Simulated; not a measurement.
# Zn2Pd2, LDA with spin-orbit coupling: a self-consistent calculation at fixed positions

Program: an electronic-structure code (development build), plane waves with its own PAW datasets. The cell matches entry 1538775 of the Crystallography Open Database, at 1.030 times its volume per atom.

## Input

Lengths are in Å, energies in eV and positions fractional. Keys for the starting density, mixing and convergence are left out.

```yaml
crystal:
  lattice:
    - [4.1412097, 0.0, 0.0]
    - [0.0, 4.1412097, 0.0]
    - [0.0, 0.0, 3.37963113]
  atoms:
    - { symbol: Zn, position: [0.0, 0.5, 0.5] }
    - { symbol: Zn, position: [0.5, 0.0, 0.5] }
    - { symbol: Pd, position: [0.0, 0.0, 0.0], spin: 1, spin_axis: [0.0, 0.0, 1.0] }
    - { symbol: Pd, position: [0.5, 0.5, 0.0], spin: 1, spin_axis: [0.0, 0.0, 1.0] }
kpoints:
  mp_grid: { grid: [4, 4, 5], shift: [0.5, 0.5, 0.5] }
magnetization:
  noncollinear: true
  spin_orbit: true
scf:
  occupations: { method: gaussian, width: 0.0923 }
hamiltonian:
  pseudopotentials: { kind: paw_fr }
  xc: lda
basis:
  ecutwfc: 420
```

## Result

- Free energy: -20187.9452 eV per cell, -5046.9863 eV per atom (its zero depends on the PAW datasets)
- Energy extrapolated to zero smearing: -20187.9406 eV per cell
- Valence electrons: 60
- k-points at the start of the run: 9
- Spin: spinor wavefunctions, with every site's spin moment under 0.01 μB

Electrons near each atom are the smooth valence density's integral over a sphere (radii in Å: Zn 1.40, Pd 1.40). The spheres may overlap, only waves up to 11 Å⁻¹ are summed, and the values aren't ionic charges.

| Atom | Electrons |
|---|---|
| Zn 1 | 11.38 |
| Zn 2 | 11.38 |
| Pd 3 | 17.43 |
| Pd 4 | 17.43 |

Long-wave Fourier components of the smooth valence density, as its integral over the cell times exp(-iG·r), in electrons:

| h k l | d, Å | Re | Im |
|---|---|---|---|
| 0 0 1 | 3.380 | 7.45 | 0.00 |
| 1 1 0 | 2.928 | 6.18 | 0.00 |
| 1 -1 0 | 2.928 | 6.18 | 0.00 |
| 1 1 1 | 2.213 | 30.7 | 0.00 |
| 1 1 -1 | 2.213 | 30.7 | 0.00 |
| 1 -1 1 | 2.213 | 30.7 | 0.00 |
| 1 -1 -1 | 2.213 | 30.7 | 0.00 |
| 0 2 0 | 2.071 | 28.6 | 0.00 |
| 2 0 0 | 2.071 | 28.6 | 0.00 |
| 0 2 1 | 1.766 | 0.56 | 0.00 |
| 0 2 -1 | 1.766 | 0.56 | 0.00 |
| 2 0 1 | 1.766 | 0.56 | 0.00 |
| 2 0 -1 | 1.766 | 0.56 | 0.00 |
| 0 0 2 | 1.690 | 21.9 | 0.00 |

This state isn't known to be the ground state.
